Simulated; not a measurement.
# Cu2S2Fe2O2, a composed functional: a self-consistent calculation at fixed positions

Program: an electronic-structure code (development build), plane waves with its own PAW datasets. The cell is strained, with displaced atoms. It was generated, and needn't be a real material.

## Input

Lengths are in Å, energies in eV and positions fractional. Keys for the starting density, mixing and convergence are left out.

```yaml
crystal:
  lattice:
    - [3.833251, 0.160396, -0.001707]
    - [0.160396, 3.729657, -0.048183]
    - [-0.003861, -0.108987, 8.999944]
  atoms:
    - { symbol: Cu, position: [0.771704, 0.205115, 0.504378] }
    - { symbol: Cu, position: [0.250635, 0.710977, 0.523153] }
    - { symbol: S, position: [0.271767, 0.229968, 0.333477] }
    - { symbol: S, position: [0.716424, 0.748492, 0.661243] }
    - { symbol: Fe, position: [0.27937, 0.73435, 0.016873] }
    - { symbol: Fe, position: [0.810518, 0.206695, 0.000326] }
    - { symbol: O, position: [0.213737, 0.278877, 0.926682] }
    - { symbol: O, position: [0.720079, 0.756682, 0.069338] }
kpoints:
  mp_grid: { grid: [5, 5, 2], shift: [0.5, 0.5, 0.5] }
magnetization:
  spin_polarized: false
scf:
  occupations: { method: fermi_dirac }
  lower_state_search: "off"
hamiltonian:
  pseudopotentials: { kind: paw }
  xc: { exchange: { rpbe: 0.39, b88: 0.61 }, correlation: pbe }
basis:
  ecutwfc: 420
```

## Result

- Free energy: -25183.1167 eV per cell, -3147.8896 eV per atom (its zero depends on the PAW datasets)
- Energy extrapolated to zero smearing: -25182.9257 eV per cell
- Valence electrons: 94
- k-points at the start of the run: 25
- Spin: not polarised

Electrons near each atom are the smooth valence density's integral over a sphere (radii in Å: Cu 1.40, S 1.32, Fe 1.40, O 0.95). The spheres may overlap, only waves up to 11 Å⁻¹ are summed, and the values aren't ionic charges.

| Atom | Electrons |
|---|---|
| Cu 1 | 18.64 |
| Cu 2 | 18.69 |
| S 3 | 5.17 |
| S 4 | 5.37 |
| Fe 5 | 16.20 |
| Fe 6 | 16.36 |
| O 7 | 5.65 |
| O 8 | 5.69 |

Long-wave Fourier components of the smooth valence density, as its integral over the cell times exp(-iG·r), in electrons:

| h k l | d, Å | Re | Im |
|---|---|---|---|
| 0 0 1 | 8.998 | -1.26 | 1.54 |
| 0 0 2 | 4.499 | 61.6 | -8.51 |
| 1 0 0 | 3.823 | 3.48 | -0.85 |
| 0 1 0 | 3.719 | 2.46 | 0.69 |
| 1 0 1 | 3.519 | 0.22 | 0.31 |
| 1 0 -1 | 3.518 | 1.92 | -1.53 |
| 0 1 -1 | 3.468 | 2.59 | 1.49 |
| 0 1 1 | 3.407 | -1.01 | -0.77 |
| 0 0 3 | 2.999 | 1.56 | 4.10 |
| 1 0 2 | 2.914 | 9.78 | 2.25 |
| 1 0 -2 | 2.912 | -0.75 | -1.45 |
| 0 1 -2 | 2.902 | -14.3 | -0.51 |
| 0 1 2 | 2.832 | 18.2 | 0.54 |
| 1 1 0 | 2.786 | 36.5 | 1.94 |

This state isn't known to be the ground state.
